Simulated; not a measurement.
# La2Br4, PBE: a self-consistent calculation at fixed positions

Program: an electronic-structure code (development build), plane waves with its own PAW datasets. The cell is a known structure type with other elements put in, at an estimated volume. It was generated, and needn't be a real material.

## Input

Lengths are in Å, energies in eV and positions fractional. Keys for the starting density, mixing and convergence are left out.

```yaml
crystal:
  lattice:
    - [6.897004, 0.0, 0.0]
    - [0.0, 7.209085, 0.0]
    - [0.0, 0.0, 4.545989]
  atoms:
    - { symbol: La, position: [0.0, 0.0, 0.0] }
    - { symbol: La, position: [0.5, 0.5, 0.5] }
    - { symbol: Br, position: [0.2636, 0.3417, 0.0] }
    - { symbol: Br, position: [0.7364, 0.6583, 0.0] }
    - { symbol: Br, position: [0.7636, 0.1583, 0.5] }
    - { symbol: Br, position: [0.2364, 0.8417, 0.5] }
kpoints:
  mp_grid: { grid: [3, 3, 4], shift: [0.5, 0.5, 0.0] }
magnetization:
  spin_polarized: false
scf:
  occupations: { method: gaussian, width: 0.1001 }
  lower_state_search: "off"
hamiltonian:
  pseudopotentials: { kind: paw }
  xc: pbe
basis:
  ecutwfc: 420
```

## Result

- Free energy: -23642.6084 eV per cell, -3940.4347 eV per atom (its zero depends on the PAW datasets)
- Energy extrapolated to zero smearing: -23642.5809 eV per cell
- Valence electrons: 50
- k-points at the start of the run: 12
- Spin: not polarised

Electrons near each atom are the smooth valence density's integral over a sphere (radii in Å: La 1.40, Br 1.40). The spheres may overlap, only waves up to 11 Å⁻¹ are summed, and the values aren't ionic charges.

| Atom | Electrons |
|---|---|
| La 1 | 8.21 |
| La 2 | 8.21 |
| Br 3 | 6.14 |
| Br 4 | 6.14 |
| Br 5 | 6.14 |
| Br 6 | 6.14 |

Long-wave Fourier components of the smooth valence density, as its integral over the cell times exp(-iG·r), in electrons:

| h k l | d, Å | Re | Im |
|---|---|---|---|
| 1 1 0 | 4.984 | 15.3 | 0.00 |
| 1 -1 0 | 4.984 | 15.3 | 0.00 |
| 0 1 1 | 3.845 | 2.32 | 0.00 |
| 0 1 -1 | 3.845 | 2.32 | 0.00 |
| 1 0 1 | 3.796 | 9.70 | 0.00 |
| 1 0 -1 | 3.796 | 9.70 | 0.00 |
| 0 2 0 | 3.604 | 4.37 | 0.00 |
| 2 0 0 | 3.449 | -4.23 | 0.00 |
| 1 1 1 | 3.359 | -11.5 | 0.00 |
| 1 1 -1 | 3.359 | -11.5 | 0.00 |
| 1 -1 1 | 3.359 | 11.5 | 0.00 |
| 1 -1 -1 | 3.359 | 11.5 | 0.00 |
| 1 2 0 | 3.195 | 11.8 | 0.00 |
| 1 -2 0 | 3.195 | -11.8 | 0.00 |

This state isn't known to be the ground state.
